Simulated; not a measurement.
# Tb2Pd2Na2, PBE: a self-consistent calculation at fixed positions

Program: an electronic-structure code (development build), plane waves with its own PAW datasets. The cell is a known structure type with other elements put in, then strained and with its atoms displaced. It was generated, and needn't be a real material.

## Input

Lengths are in Å, energies in eV and positions fractional. Keys for the starting density, mixing and convergence are left out.

```yaml
crystal:
  lattice:
    - [2.208308, 3.764768, 0.030332]
    - [-2.198319, 3.759001, 0.058013]
    - [-0.050367, 0.092808, 8.070243]
  atoms:
    - { symbol: Tb, position: [0.995129, 0.041246, 0.481282] }
    - { symbol: Tb, position: [0.986666, 0.999692, 0.004388] }
    - { symbol: Pd, position: [0.661078, 0.676126, 0.757326] }
    - { symbol: Pd, position: [0.327045, 0.318145, 0.241778] }
    - { symbol: Na, position: [0.324764, 0.349807, 0.745071] }
    - { symbol: Na, position: [0.647176, 0.698761, 0.249842] }
kpoints:
  mp_grid: { grid: [5, 5, 3], shift: [0.5, 0.0, 0.0] }
magnetization:
  spin_polarized: false
scf:
  occupations: { method: fermi_dirac }
  lower_state_search: "off"
hamiltonian:
  pseudopotentials: { kind: paw }
  xc: pbe
basis:
  ecutwfc: 420
```

## Result

- Free energy: -36796.2707 eV per cell, -6132.7118 eV per atom (its zero depends on the PAW datasets)
- Energy extrapolated to zero smearing: -36795.3673 eV per cell
- Valence electrons: 92
- k-points at the start of the run: 38
- Spin: not polarised

Electrons near each atom are the smooth valence density's integral over a sphere (radii in Å: Tb 1.40, Pd 1.40, Na 1.40). The spheres may overlap, only waves up to 11 Å⁻¹ are summed, and the values aren't ionic charges.

| Atom | Electrons |
|---|---|
| Tb 1 | 16.81 |
| Tb 2 | 16.81 |
| Pd 3 | 17.28 |
| Pd 4 | 17.35 |
| Na 5 | 8.72 |
| Na 6 | 8.81 |

Long-wave Fourier components of the smooth valence density, as its integral over the cell times exp(-iG·r), in electrons:

| h k l | d, Å | Re | Im |
|---|---|---|---|
| 0 0 1 | 8.068 | 1.52 | -2.52 |
| 0 0 2 | 4.034 | -15.2 | 1.87 |
| 1 0 0 | 3.807 | 5.82 | 0.37 |
| 0 1 0 | 3.797 | 8.33 | -2.66 |
| 1 1 0 | 3.761 | 3.75 | -2.29 |
| 0 1 1 | 3.466 | -11.3 | -0.75 |
| 1 0 1 | 3.444 | -10.9 | -0.86 |
| 1 0 -1 | 3.442 | 9.95 | 2.46 |
| 1 1 1 | 3.440 | 8.62 | 3.92 |
| 0 1 -1 | 3.406 | 11.3 | 7.50 |
| 1 1 -1 | 3.379 | -8.96 | 3.61 |
| 0 1 2 | 2.797 | 35.0 | -1.34 |
| 1 1 2 | 2.783 | 42.9 | 1.06 |
| 1 0 2 | 2.770 | 36.9 | 4.34 |

This state isn't known to be the ground state.
